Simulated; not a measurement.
# Li2Rh2Sn8, PBE: a self-consistent calculation at fixed positions

Program: an electronic-structure code (development build), plane waves with its own PAW datasets. The cell is strained, with displaced atoms. It was generated, and needn't be a real material.

## Input

Lengths are in Å, energies in eV and positions fractional. Keys for the starting density, mixing and convergence are left out.

```yaml
crystal:
  lattice:
    - [-0.047164, 6.743401, 0.026181]
    - [6.413817, -0.047164, 0.164879]
    - [3.041106, 3.325535, -5.71656]
  atoms:
    - { symbol: Li, position: [0.995349, 0.009727, 0.988435] }
    - { symbol: Li, position: [0.498911, 0.489701, 0.99594] }
    - { symbol: Rh, position: [0.26799, 0.292674, 0.483914] }
    - { symbol: Rh, position: [0.768544, 0.736668, 0.490562] }
    - { symbol: Sn, position: [0.674273, 0.541303, 0.305567] }
    - { symbol: Sn, position: [0.500155, 0.013809, 0.291294] }
    - { symbol: Sn, position: [0.970296, 0.186757, 0.308256] }
    - { symbol: Sn, position: [0.244123, 0.732746, 0.248225] }
    - { symbol: Sn, position: [0.804026, 0.296406, 0.726327] }
    - { symbol: Sn, position: [0.966416, 0.791084, 0.700173] }
    - { symbol: Sn, position: [0.439219, 0.9364, 0.720687] }
    - { symbol: Sn, position: [0.316203, 0.480813, 0.731716] }
kpoints:
  mp_grid: { grid: [3, 3, 3], shift: [0.0, 0.0, 0.0] }
magnetization:
  spin_polarized: false
scf:
  occupations: { method: fermi_dirac }
  lower_state_search: "off"
hamiltonian:
  pseudopotentials: { kind: paw }
  xc: pbe
basis:
  ecutwfc: 420
```

## Result

- Free energy: -61410.8649 eV per cell, -5117.5721 eV per atom (its zero depends on the PAW datasets)
- Energy extrapolated to zero smearing: -61410.8099 eV per cell
- Valence electrons: 152
- k-points at the start of the run: 14
- Spin: not polarised

Electrons near each atom are the smooth valence density's integral over a sphere (radii in Å: Li 1.40, Rh 1.40, Sn 1.40). The spheres may overlap, only waves up to 11 Å⁻¹ are summed, and the values aren't ionic charges.

| Atom | Electrons |
|---|---|
| Li 1 | 2.73 |
| Li 2 | 2.81 |
| Rh 3 | 16.36 |
| Rh 4 | 16.58 |
| Sn 5 | 12.46 |
| Sn 6 | 12.37 |
| Sn 7 | 12.26 |
| Sn 8 | 12.33 |
| Sn 9 | 12.25 |
| Sn 10 | 12.31 |
| Sn 11 | 12.30 |
| Sn 12 | 12.35 |

Long-wave Fourier components of the smooth valence density, as its integral over the cell times exp(-iG·r), in electrons:

| h k l | d, Å | Re | Im |
|---|---|---|---|
| 1 0 0 | 5.852 | -5.37 | -0.65 |
| 1 0 1 | 5.810 | 0.27 | -0.08 |
| 0 0 1 | 5.806 | -44.7 | -1.26 |
| 0 1 0 | 5.733 | -2.83 | 6.24 |
| 0 1 1 | 5.495 | 3.40 | -4.46 |
| 1 -1 0 | 4.679 | 8.74 | 2.21 |
| 1 1 1 | 4.611 | 8.78 | -2.03 |
| 1 -1 1 | 3.700 | -18.4 | 0.73 |
| 1 1 0 | 3.687 | -8.54 | -3.52 |
| 1 -1 -1 | 3.590 | -20.6 | 2.26 |
| 1 1 2 | 3.540 | -16.5 | 6.64 |
| 0 1 -1 | 3.389 | 2.66 | 3.25 |
| 2 0 1 | 3.371 | -4.47 | -7.09 |
| 1 0 -1 | 3.369 | -1.58 | -7.31 |

This state isn't known to be the ground state.
